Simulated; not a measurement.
# AgAs, PBE: a self-consistent calculation at fixed positions

Program: an electronic-structure code (development build), plane waves with its own PAW datasets. The cell is a known structure type with other elements put in, then strained and with its atoms displaced. It was generated, and needn't be a real material.

## Input

Lengths are in Å, energies in eV and positions fractional. Keys for the starting density, mixing and convergence are left out.

```yaml
crystal:
  lattice:
    - [0.016899, 2.757911, 2.833749]
    - [2.7757, 0.039349, 2.811299]
    - [2.818243, 2.778003, -0.003194]
  atoms:
    - { symbol: Ag, position: [0.533417, 0.498629, 0.447942] }
    - { symbol: As, position: [0.033014, 0.960831, 0.008729] }
kpoints:
  mp_grid: { grid: [6, 6, 6], shift: [0.5, 0.5, 0.5] }
magnetization:
  spin_polarized: false
scf:
  occupations: { method: gaussian, width: 0.0813 }
  lower_state_search: "off"
hamiltonian:
  pseudopotentials: { kind: paw }
  xc: pbe
basis:
  ecutwfc: 420
```

## Result

- Free energy: -12445.9970 eV per cell, -6222.9985 eV per atom (its zero depends on the PAW datasets)
- Energy extrapolated to zero smearing: -12445.9942 eV per cell
- Valence electrons: 34
- k-points at the start of the run: 108
- Spin: not polarised

Electrons near each atom are the smooth valence density's integral over a sphere (radii in Å: Ag 1.40, As 1.40). The spheres may overlap, only waves up to 11 Å⁻¹ are summed, and the values aren't ionic charges.

| Atom | Electrons |
|---|---|
| Ag 1 | 18.03 |
| As 2 | 13.81 |

Long-wave Fourier components of the smooth valence density, as its integral over the cell times exp(-iG·r), in electrons:

| h k l | d, Å | Re | Im |
|---|---|---|---|
| 0 0 1 | 3.243 | -2.10 | -4.86 |
| 1 1 1 | 3.238 | -2.70 | -1.84 |
| 1 0 0 | 3.211 | -2.70 | 0.60 |
| 0 1 0 | 3.177 | -3.05 | 2.42 |
| 1 1 0 | 2.824 | 21.3 | -2.05 |
| 0 1 1 | 2.788 | 20.5 | 5.73 |
| 1 0 1 | 2.748 | 20.7 | -1.03 |
| 1 0 -1 | 1.993 | 14.2 | -5.34 |
| 1 1 2 | 1.978 | 14.4 | 3.11 |
| 2 1 1 | 1.976 | 15.1 | -2.25 |
| 1 2 1 | 1.975 | 15.0 | 2.71 |
| 0 1 -1 | 1.962 | 14.4 | -0.48 |
| 1 -1 0 | 1.936 | 14.0 | -4.76 |
| 1 1 -1 | 1.701 | 0.37 | 3.84 |

This state isn't known to be the ground state.
